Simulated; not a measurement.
# OsYb, HSE06: a self-consistent calculation at fixed positions

Program: an electronic-structure code (development build), plane waves with its own PAW datasets. The cell is a known structure type with other elements put in, then strained and with its atoms displaced. It was generated, and needn't be a real material.

## Input

Lengths are in Å, energies in eV and positions fractional. Keys for the starting density, mixing and convergence are left out.

```yaml
crystal:
  lattice:
    - [3.335071, -0.001069, -0.011893]
    - [-0.001069, 3.363097, -0.011708]
    - [-0.011893, -0.011708, 3.36495]
  atoms:
    - { symbol: Os, position: [0.465226, 0.473706, 0.512353] }
    - { symbol: Yb, position: [0.991737, 0.980445, 0.026329] }
kpoints:
  mp_grid: { grid: [3, 3, 3], shift: [0, 0, 0] }
magnetization:
  spin_polarized: false
scf:
  occupations: { method: fermi_dirac }
hamiltonian:
  pseudopotentials: { kind: paw }
  xc: hse06
basis:
  ecutwfc: 420
```

## Result

The hybrid ran on the mesh above. Its free energy and density were then corrected to a 5×5×5 mesh, by adding the change that a PBE run showed between the two meshes.

- Free energy: -25177.7459 eV per cell, -12588.8730 eV per atom (its zero depends on the PAW datasets)
- Valence electrons: 40
- k-points at the start of the run: 14
- Spin: not polarised

Electrons near each atom are the smooth valence density's integral over a sphere (radii in Å: Os 1.40, Yb 1.40). The spheres may overlap, only waves up to 11 Å⁻¹ are summed, and the values aren't ionic charges.

| Atom | Electrons |
|---|---|
| Os 1 | 14.76 |
| Yb 2 | 22.41 |

Long-wave Fourier components of the smooth valence density, as its integral over the cell times exp(-iG·r), in electrons:

| h k l | d, Å | Re | Im |
|---|---|---|---|
| 0 0 1 | 3.365 | 7.23 | -2.12 |
| 0 1 0 | 3.363 | 7.45 | 0.48 |
| 1 0 0 | 3.335 | 7.65 | -1.30 |
| 0 1 -1 | 2.387 | 20.1 | 5.63 |
| 1 0 -1 | 2.377 | 20.2 | 5.01 |
| 0 1 1 | 2.370 | 20.7 | 0.00 |
| 1 -1 0 | 2.369 | 20.7 | -0.63 |
| 1 1 0 | 2.367 | 20.0 | 4.96 |
| 1 0 1 | 2.360 | 20.5 | -0.63 |
| 1 1 -1 | 1.945 | 6.59 | 1.73 |
| 1 -1 -1 | 1.937 | 6.73 | 0.47 |
| 1 -1 1 | 1.937 | 6.44 | -2.57 |
| 1 1 1 | 1.927 | 6.95 | -1.30 |
| 0 0 2 | 1.682 | 12.5 | -3.64 |

This state isn't known to be the ground state.
